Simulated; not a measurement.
# K6B2C4, r2SCAN: a self-consistent calculation at fixed positions

Program: an electronic-structure code (development build), plane waves with its own PAW datasets. The cell is a known structure type with other elements put in, at an estimated volume. It was generated, and needn't be a real material.

## Input

Lengths are in Å, energies in eV and positions fractional. Keys for the starting density, mixing and convergence are left out.

```yaml
crystal:
  lattice:
    - [4.523636, 4.297502, 0.0]
    - [4.523636, -4.297502, 0.0]
    - [3.11926, 0.0, -8.13231]
  atoms:
    - { symbol: K, position: [0.15584, 0.25552, 0.51826] }
    - { symbol: K, position: [0.74448, 0.84416, 0.98174] }
    - { symbol: K, position: [0.84416, 0.74448, 0.48174] }
    - { symbol: K, position: [0.25552, 0.15584, 0.01826] }
    - { symbol: B, position: [0.71851, 0.28149, 0.75] }
    - { symbol: B, position: [0.28149, 0.71851, 0.25] }
    - { symbol: K, position: [0.34576, 0.65424, 0.75] }
    - { symbol: K, position: [0.65424, 0.34576, 0.25] }
    - { symbol: C, position: [0.59556, 0.15006, 0.64501] }
    - { symbol: C, position: [0.84994, 0.40444, 0.85499] }
    - { symbol: C, position: [0.40444, 0.84994, 0.35499] }
    - { symbol: C, position: [0.15006, 0.59556, 0.14501] }
kpoints:
  mp_grid: { grid: [3, 3, 3], shift: [0.5, 0.5, 0.0] }
magnetization:
  spin_polarized: false
scf:
  occupations: { method: fermi_dirac, width: 0.0146 }
  lower_state_search: "off"
hamiltonian:
  pseudopotentials: { kind: paw }
  xc: r2scan
basis:
  ecutwfc: 500
```

## Result

- Free energy: -10563.2184 eV per cell, -880.2682 eV per atom (its zero depends on the PAW datasets)
- Energy extrapolated to zero smearing: -10563.2113 eV per cell
- Valence electrons: 76
- k-points at the start of the run: 10
- Spin: not polarised

Electrons near each atom are the smooth valence density's integral over a sphere (radii in Å: K 1.40, B 1.15, C 1.06). The spheres may overlap, only waves up to 11 Å⁻¹ are summed, and the values aren't ionic charges.

| Atom | Electrons |
|---|---|
| K 1 | 7.83 |
| K 2 | 7.83 |
| K 3 | 7.83 |
| K 4 | 7.83 |
| B 5 | 2.80 |
| B 6 | 2.80 |
| K 7 | 7.82 |
| K 8 | 7.82 |
| C 9 | 3.35 |
| C 10 | 3.35 |
| C 11 | 3.35 |
| C 12 | 3.35 |

Long-wave Fourier components of the smooth valence density, as its integral over the cell times exp(-iG·r), in electrons:

| h k l | d, Å | Re | Im |
|---|---|---|---|
| 0 1 0 | 6.025 | -3.47 | 0.00 |
| 1 0 0 | 6.025 | -3.47 | 0.00 |
| 0 1 1 | 5.569 | 3.07 | 0.00 |
| 1 0 1 | 5.569 | -3.07 | 0.00 |
| 0 1 -1 | 4.340 | 1.24 | 0.00 |
| 1 0 -1 | 4.340 | -1.24 | 0.00 |
| 1 -1 0 | 4.298 | 0.22 | 0.00 |
| 1 1 0 | 4.224 | -5.62 | 0.00 |
| 0 0 2 | 4.066 | 5.19 | 0.00 |
| 0 1 2 | 3.858 | 7.65 | 0.00 |
| 1 0 2 | 3.858 | 7.65 | 0.00 |
| 1 -1 1 | 3.800 | -8.40 | 0.00 |
| 1 -1 -1 | 3.800 | 8.40 | 0.00 |
| 1 1 2 | 3.655 | -26.2 | 0.00 |

This state isn't known to be the ground state.
